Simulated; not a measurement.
# GaAu, r2SCAN: a self-consistent calculation at fixed positions

Program: an electronic-structure code (development build), plane waves with its own PAW datasets. The cell is a known structure type with other elements put in, then strained and with its atoms displaced. It was generated, and needn't be a real material.

## Input

Lengths are in Å, energies in eV and positions fractional. Keys for the starting density, mixing and convergence are left out.

```yaml
crystal:
  lattice:
    - [3.187665, 0.002549, 0.026212]
    - [0.002549, 3.251738, 0.009255]
    - [0.026212, 0.009255, 3.213753]
  atoms:
    - { symbol: Ga, position: [0.484059, 0.495178, 0.493479] }
    - { symbol: Au, position: [0.952796, 0.021872, 0.99928] }
kpoints:
  mp_grid: { grid: [6, 6, 6], shift: [0.0, 0.0, 0.5] }
magnetization:
  spin_polarized: false
scf:
  occupations: { method: fermi_dirac }
  lower_state_search: "off"
hamiltonian:
  pseudopotentials: { kind: paw }
  xc: r2scan
basis:
  ecutwfc: 500
```

## Result

- Free energy: -16953.7238 eV per cell, -8476.8619 eV per atom (its zero depends on the PAW datasets)
- Energy extrapolated to zero smearing: -16953.7125 eV per cell
- Valence electrons: 32
- k-points at the start of the run: 108
- Spin: not polarised

Electrons near each atom are the smooth valence density's integral over a sphere (radii in Å: Ga 1.40, Au 1.40). The spheres may overlap, only waves up to 11 Å⁻¹ are summed, and the values aren't ionic charges.

| Atom | Electrons |
|---|---|
| Ga 1 | 12.01 |
| Au 2 | 17.95 |

Long-wave Fourier components of the smooth valence density, as its integral over the cell times exp(-iG·r), in electrons:

| h k l | d, Å | Re | Im |
|---|---|---|---|
| 0 1 0 | 3.252 | 2.97 | -2.02 |
| 0 0 1 | 3.213 | 3.04 | -0.33 |
| 1 0 0 | 3.187 | 2.49 | 2.68 |
| 0 1 1 | 2.292 | 16.2 | -0.62 |
| 1 0 1 | 2.282 | 15.8 | 3.64 |
| 0 1 -1 | 2.279 | 16.2 | -1.31 |
| 1 1 0 | 2.278 | 16.1 | 2.36 |
| 1 -1 0 | 2.275 | 15.4 | 4.16 |
| 1 0 -1 | 2.245 | 15.6 | 2.89 |
| 1 1 1 | 1.872 | -0.33 | -0.11 |
| 1 -1 1 | 1.863 | -0.91 | 1.91 |
| 1 -1 -1 | 1.850 | -0.96 | 2.36 |
| 1 1 -1 | 1.845 | -0.47 | 0.36 |
| 0 2 0 | 1.626 | 10.3 | -0.90 |

This state isn't known to be the ground state.
